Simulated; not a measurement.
# S4Tl2Pd3Se, r2SCAN: a self-consistent calculation at fixed positions

Program: an electronic-structure code (development build), plane waves with its own PAW datasets. The cell is a crystal's, with a point defect. It was generated, and needn't be a real material.

## Input

Lengths are in Å, energies in eV and positions fractional. Keys for the starting density, mixing and convergence are left out.

```yaml
crystal:
  lattice:
    - [3.222941, -0.107098, 5.346723]
    - [3.130419, -6.851099, 0.19689]
    - [2.917877, 0.053381, -5.164934]
  atoms:
    - { symbol: S, position: [0.540304, 0.200997, 0.210134] }
    - { symbol: S, position: [0.206536, 0.243344, 0.544811] }
    - { symbol: S, position: [0.429674, 0.794332, 0.76309] }
    - { symbol: S, position: [0.791424, 0.763646, 0.426822] }
    - { symbol: Tl, position: [0.141113, 0.69286, 0.151489] }
    - { symbol: Tl, position: [0.810773, 0.344449, 0.827795] }
    - { symbol: Pd, position: [0.496536, 0.991706, 0.466664] }
    - { symbol: Pd, position: [0.983461, 0.976528, 0.485332] }
    - { symbol: Pd, position: [0.512499, 0.014951, 0.004424] }
    - { symbol: Se, position: [0.727522, 0.490694, 0.313668] }
kpoints:
  mp_grid: { grid: [4, 3, 4], shift: [0.5, 0.5, 0.5] }
magnetization:
  spin_polarized: false
scf:
  occupations: { method: methfessel_paxton, width: 0.0136 }
  lower_state_search: "off"
hamiltonian:
  pseudopotentials: { kind: paw }
  xc: r2scan
basis:
  ecutwfc: 500
```

## Result

- Free energy: -52976.2758 eV per cell, -5297.6276 eV per atom (its zero depends on the PAW datasets)
- Energy extrapolated to zero smearing: -52976.2758 eV per cell
- Valence electrons: 120
- k-points at the start of the run: 24
- Spin: not polarised

Electrons near each atom are the smooth valence density's integral over a sphere (radii in Å: S 1.32, Tl 1.40, Pd 1.40, Se 1.40). The spheres may overlap, only waves up to 11 Å⁻¹ are summed, and the values aren't ionic charges.

| Atom | Electrons |
|---|---|
| S 1 | 6.03 |
| S 2 | 5.27 |
| S 3 | 5.50 |
| S 4 | 5.70 |
| Tl 5 | 11.14 |
| Tl 6 | 11.18 |
| Pd 7 | 17.64 |
| Pd 8 | 17.59 |
| Pd 9 | 17.94 |
| Se 10 | 15.01 |

Long-wave Fourier components of the smooth valence density, as its integral over the cell times exp(-iG·r), in electrons:

| h k l | d, Å | Re | Im |
|---|---|---|---|
| 0 1 0 | 6.821 | 27.7 | 2.07 |
| 1 0 -1 | 5.247 | -17.0 | -7.18 |
| 1 1 0 | 5.101 | -9.99 | -7.66 |
| 1 0 0 | 4.997 | -13.1 | 16.7 |
| 0 0 1 | 4.832 | -16.2 | -17.2 |
| 0 1 1 | 4.829 | -4.79 | 2.33 |
| 1 1 -1 | 4.221 | -13.0 | 4.56 |
| 1 -1 -1 | 4.100 | -12.4 | 2.55 |
| 1 2 0 | 3.540 | -28.7 | 20.7 |
| 1 -1 0 | 3.437 | -24.5 | -16.3 |
| 0 1 -1 | 3.415 | -19.1 | -7.35 |
| 0 2 1 | 3.411 | -28.3 | -20.4 |
| 0 2 0 | 3.411 | 28.7 | 6.26 |
| 1 1 1 | 3.066 | 2.51 | 6.66 |

This state isn't known to be the ground state.
